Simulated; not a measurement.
# Ag6S8P2, a composed functional: a self-consistent calculation at fixed positions

Program: an electronic-structure code (development build), plane waves with its own PAW datasets. The cell is a slab in vacuum. It was generated, and needn't be a real material.

## Input

Lengths are in Å, energies in eV and positions fractional. Keys for the starting density, mixing and convergence are left out.

```yaml
crystal:
  lattice:
    - [7.64706, 0.0, 0.0]
    - [0.00104, 6.852539, 0.0]
    - [0.0, 0.0, 21.98060979]
  atoms:
    - { symbol: Ag, position: [0.990697, 0.670294, 0.56925528] }
    - { symbol: Ag, position: [0.519628, 0.372328, 0.42633374] }
    - { symbol: S, position: [0.994132, 0.297159, 0.61329553] }
    - { symbol: S, position: [0.499914, 0.702704, 0.4673908] }
    - { symbol: S, position: [0.988788, 0.598834, 0.45262004] }
    - { symbol: S, position: [0.500067, 0.436266, 0.59825014] }
    - { symbol: S, position: [0.715522, 0.850756, 0.5716892] }
    - { symbol: S, position: [0.764257, 0.1275, 0.44423557] }
    - { symbol: S, position: [0.286366, 0.872521, 0.58045658] }
    - { symbol: S, position: [0.195136, 0.165589, 0.43465043] }
    - { symbol: Ag, position: [0.724832, 0.187695, 0.55072582] }
    - { symbol: Ag, position: [0.762752, 0.812128, 0.38670447] }
    - { symbol: Ag, position: [0.284704, 0.209497, 0.54489058] }
    - { symbol: Ag, position: [0.211735, 0.775952, 0.3886428] }
    - { symbol: P, position: [0.987617, 0.290112, 0.40689498] }
    - { symbol: P, position: [0.480413, 0.725974, 0.54914576] }
kpoints:
  mp_grid: { grid: [3, 3, 1], shift: [0.0, 0.5, 0.0] }
magnetization:
  spin_polarized: false
scf:
  occupations: { method: fermi_dirac }
  lower_state_search: "off"
hamiltonian:
  pseudopotentials: { kind: paw }
  xc: { exchange: { b88: 0.26, rpbe: 0.74 }, correlation: lda }
efield:
  axis: 3
  dipole_correction: true
basis:
  ecutwfc: 420
```

## Result

- Free energy: -54853.1221 eV per cell, -3428.3201 eV per atom (its zero depends on the PAW datasets)
- Energy extrapolated to zero smearing: -54852.9996 eV per cell
- Valence electrons: 172
- k-points at the start of the run: 5
- Spin: not polarised

Electrons near each atom are the smooth valence density's integral over a sphere (radii in Å: Ag 1.40, S 1.32, P 1.39). The spheres may overlap, only waves up to 11 Å⁻¹ are summed, and the values aren't ionic charges.

| Atom | Electrons |
|---|---|
| Ag 1 | 17.96 |
| Ag 2 | 17.97 |
| S 3 | 5.06 |
| S 4 | 5.86 |
| S 5 | 5.29 |
| S 6 | 5.25 |
| S 7 | 5.59 |
| S 8 | 5.47 |
| S 9 | 5.65 |
| S 10 | 5.65 |
| Ag 11 | 18.13 |
| Ag 12 | 17.91 |
| Ag 13 | 18.04 |
| Ag 14 | 17.88 |
| P 15 | 4.97 |
| P 16 | 6.01 |

Long-wave Fourier components of the smooth valence density, as the integral over the cell of the density times exp(-iG·r), in electrons:

| h k l | d, Å | Re | Im |
|---|---|---|---|
| 0 0 1 | 21.981 | -149 | -9.43 |
| 0 0 2 | 10.990 | 91.6 | 10.7 |
| 1 0 0 | 7.647 | -0.75 | 4.55 |
| 0 0 3 | 7.327 | -22.0 | -0.58 |
| 1 0 1 | 7.223 | 3.17 | 0.16 |
| 1 0 -1 | 7.223 | 1.77 | -7.90 |
| 0 1 0 | 6.853 | -0.82 | 3.70 |
| 0 1 1 | 6.542 | 16.4 | -0.72 |
| 0 1 -1 | 6.542 | -14.3 | 3.24 |
| 1 0 2 | 6.277 | -7.28 | -5.79 |
| 1 0 -2 | 6.277 | -5.45 | 10.0 |
| 0 1 2 | 5.815 | -23.1 | -12.2 |
| 0 1 -2 | 5.815 | 20.4 | -14.1 |
| 0 0 4 | 5.495 | -34.2 | -17.4 |

This state isn't known to be the ground state.
